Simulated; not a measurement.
# B, a composed functional: a self-consistent calculation at fixed positions

Program: an electronic-structure code (development build), plane waves with its own PAW datasets. The system is an isolated atom, molecule or cluster in a periodic box.

## Input

Lengths are in Å, energies in eV and positions fractional. Keys for the starting density, mixing and convergence are left out.

```yaml
crystal:
  lattice:
    - [11.859541, 0.0, 0.0]
    - [0.0, 8.525763, 0.0]
    - [0.0, 0.0, 10.049784]
  atoms:
    - { symbol: B, position: [0.707017, 0.66817, 0.945616] }
kpoints:
  mp_grid: { grid: [1, 1, 1], shift: [0.0, 0.0, 0.0] }
magnetization:
  spin_polarized: false
scf:
  occupations: { method: fermi_dirac, width: 0.0205 }
  lower_state_search: "off"
hamiltonian:
  pseudopotentials: { kind: paw }
  xc:
    exchange: { pbe: { weight: 1.0, kappa: 1.083, mu: 0.1174 } }
    correlation: lyp
basis:
  ecutwfc: 420
```

## Result

- Free energy: -145.3715 eV per cell, -145.3715 eV per atom (its zero depends on the PAW datasets)
- Energy extrapolated to zero smearing: -145.3438 eV per cell
- Valence electrons: 3
- k-points at the start of the run: 1
- Spin: not polarised

Electrons near each atom are the smooth valence density's integral over a sphere (radii in Å: B 1.15). The spheres may overlap, only waves up to 11 Å⁻¹ are summed, and the values aren't ionic charges.

| Atom | Electrons |
|---|---|
| B 1 | 1.86 |

Long-wave Fourier components of the smooth valence density, as its integral over the cell times exp(-iG·r), in electrons:

| h k l | d, Å | Re | Im |
|---|---|---|---|
| 1 0 0 | 11.860 | -0.74 | 2.69 |
| 0 0 1 | 10.050 | 2.56 | 0.91 |
| 0 1 0 | 8.526 | -1.29 | 2.29 |
| 1 0 1 | 7.667 | -1.46 | 2.08 |
| 1 0 -1 | 7.667 | 0.18 | 2.53 |
| 1 1 0 | 6.923 | -1.74 | -1.73 |
| 1 -1 0 | 6.923 | 2.38 | -0.59 |
| 0 1 1 | 6.501 | -1.81 | 1.57 |
| 0 1 -1 | 6.501 | -0.41 | 2.36 |
| 2 0 0 | 5.930 | -1.95 | -1.17 |
| 1 1 1 | 5.701 | -0.96 | -2.02 |
| 1 1 -1 | 5.701 | -2.02 | -0.96 |
| 1 -1 1 | 5.701 | 2.23 | 0.22 |
| 1 -1 -1 | 5.701 | 1.87 | -1.24 |

This state isn't known to be the ground state.
